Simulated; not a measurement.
# S4Na2Cr2, r2SCAN: a self-consistent calculation at fixed positions

Program: an electronic-structure code (development build), plane waves with its own PAW datasets. The cell is a slab in vacuum. It was generated, and needn't be a real material.

## Input

Lengths are in Å, energies in eV and positions fractional. Keys for the starting density, mixing and convergence are left out.

```yaml
crystal:
  lattice:
    - [3.405493, 0.0, 0.0]
    - [-1.963293, 2.962856, 0.0]
    - [0.0, 0.0, 22.693219]
  atoms:
    - { symbol: S, position: [0.036355, 0.970722, 0.246974] }
    - { symbol: S, position: [0.656992, 0.279487, 0.531429] }
    - { symbol: S, position: [0.562744, 0.329011, 0.091561] }
    - { symbol: S, position: [0.383784, 0.652422, 0.372159] }
    - { symbol: Na, position: [0.357571, 0.696074, 0.168733] }
    - { symbol: Na, position: [0.016824, 0.968713, 0.44635] }
    - { symbol: Cr, position: [0.973154, 0.031133, 0.029774] }
    - { symbol: Cr, position: [0.709286, 0.35988, 0.30935] }
kpoints:
  mp_grid: { grid: [6, 6, 1], shift: [0.5, 0.5, 0.0] }
magnetization:
  spin_polarized: false
scf:
  occupations: { method: methfessel_paxton, width: 0.0378 }
  lower_state_search: "off"
hamiltonian:
  pseudopotentials: { kind: paw }
  xc: r2scan
basis:
  ecutwfc: 500
```

## Result

- Free energy: -13365.9685 eV per cell, -1670.7461 eV per atom (its zero depends on the PAW datasets)
- Energy extrapolated to zero smearing: -13365.9682 eV per cell
- Valence electrons: 70
- k-points at the start of the run: 18
- Spin: not polarised

Electrons near each atom are the smooth valence density's integral over a sphere (radii in Å: S 1.32, Na 1.40, Cr 1.40). The spheres may overlap, only waves up to 11 Å⁻¹ are summed, and the values aren't ionic charges.

| Atom | Electrons |
|---|---|
| S 1 | 5.49 |
| S 2 | 4.89 |
| S 3 | 5.48 |
| S 4 | 5.46 |
| Na 5 | 8.53 |
| Na 6 | 8.53 |
| Cr 7 | 13.08 |
| Cr 8 | 13.41 |

Long-wave Fourier components of the smooth valence density, as the integral over the cell of the density times exp(-iG·r), in electrons:

| h k l | d, Å | Re | Im |
|---|---|---|---|
| 0 0 1 | 22.693 | -0.36 | -38.4 |
| 0 0 2 | 11.347 | 6.57 | 0.24 |
| 0 0 3 | 7.564 | 8.22 | -8.57 |
| 0 0 4 | 5.673 | 8.18 | -12.6 |
| 0 0 5 | 4.539 | -2.34 | -5.96 |
| 0 0 6 | 3.782 | 9.84 | -1.45 |
| 0 0 7 | 3.242 | 9.87 | -19.3 |
| 1 -1 0 | 3.062 | 6.69 | -3.65 |
| 1 -1 1 | 3.034 | 2.71 | 9.97 |
| 1 -1 -1 | 3.034 | 7.63 | 6.74 |
| 0 1 0 | 2.963 | 6.75 | -3.49 |
| 1 -1 2 | 2.956 | 21.5 | 2.45 |
| 1 -1 -2 | 2.956 | 8.01 | 2.27 |
| 0 1 1 | 2.938 | 4.41 | 4.38 |

This state isn't known to be the ground state. Spin polarisation was switched off, and a magnetic state may lie much lower.
